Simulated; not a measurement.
# ErB, PBE: a self-consistent calculation at fixed positions

Program: an electronic-structure code (development build), plane waves with its own PAW datasets. The cell is a known structure type with other elements put in, at an estimated volume. It was generated, and needn't be a real material.

## Input

Lengths are in Å, energies in eV and positions fractional. Keys for the starting density, mixing and convergence are left out.

```yaml
crystal:
  lattice:
    - [0.0, 2.561058, 2.561058]
    - [2.561058, 0.0, 2.561058]
    - [2.561058, 2.561058, 0.0]
  atoms:
    - { symbol: Er, position: [0.0, 0.0, 0.0] }
    - { symbol: B, position: [0.5, 0.5, 0.5] }
kpoints:
  mp_grid: { grid: [6, 6, 6], shift: [0.0, 0.0, 0.0] }
magnetization:
  spin_polarized: false
scf:
  occupations: { method: fermi_dirac, width: 0.0436 }
  lower_state_search: "off"
hamiltonian:
  pseudopotentials: { kind: paw }
  xc: pbe
basis:
  ecutwfc: 420
```

## Result

- Free energy: -12240.7957 eV per cell, -6120.3979 eV per atom (its zero depends on the PAW datasets)
- Energy extrapolated to zero smearing: -12240.7325 eV per cell
- Valence electrons: 25
- k-points at the start of the run: 16
- Spin: not polarised

Electrons near each atom are the smooth valence density's integral over a sphere (radii in Å: Er 1.40, B 1.15). The spheres may overlap, only waves up to 11 Å⁻¹ are summed, and the values aren't ionic charges.

| Atom | Electrons |
|---|---|
| Er 1 | 20.14 |
| B 2 | 2.60 |

Long-wave Fourier components of the smooth valence density, as its integral over the cell times exp(-iG·r), in electrons:

| h k l | d, Å | Re | Im |
|---|---|---|---|
| 0 0 1 | 2.957 | 13.0 | 0.00 |
| 0 1 0 | 2.957 | 13.0 | 0.00 |
| 1 0 0 | 2.957 | 13.0 | 0.00 |
| 1 1 1 | 2.957 | 13.0 | 0.00 |
| 0 1 1 | 2.561 | 13.9 | 0.00 |
| 1 0 1 | 2.561 | 13.9 | 0.00 |
| 1 1 0 | 2.561 | 13.9 | 0.00 |
| 0 1 -1 | 1.811 | 9.27 | 0.00 |
| 1 0 -1 | 1.811 | 9.27 | 0.00 |
| 1 1 2 | 1.811 | 9.27 | 0.00 |
| 1 2 1 | 1.811 | 9.27 | 0.00 |
| 1 -1 0 | 1.811 | 9.27 | 0.00 |
| 2 1 1 | 1.811 | 9.27 | 0.00 |
| 0 1 2 | 1.544 | 6.97 | 0.00 |

This state isn't known to be the ground state.
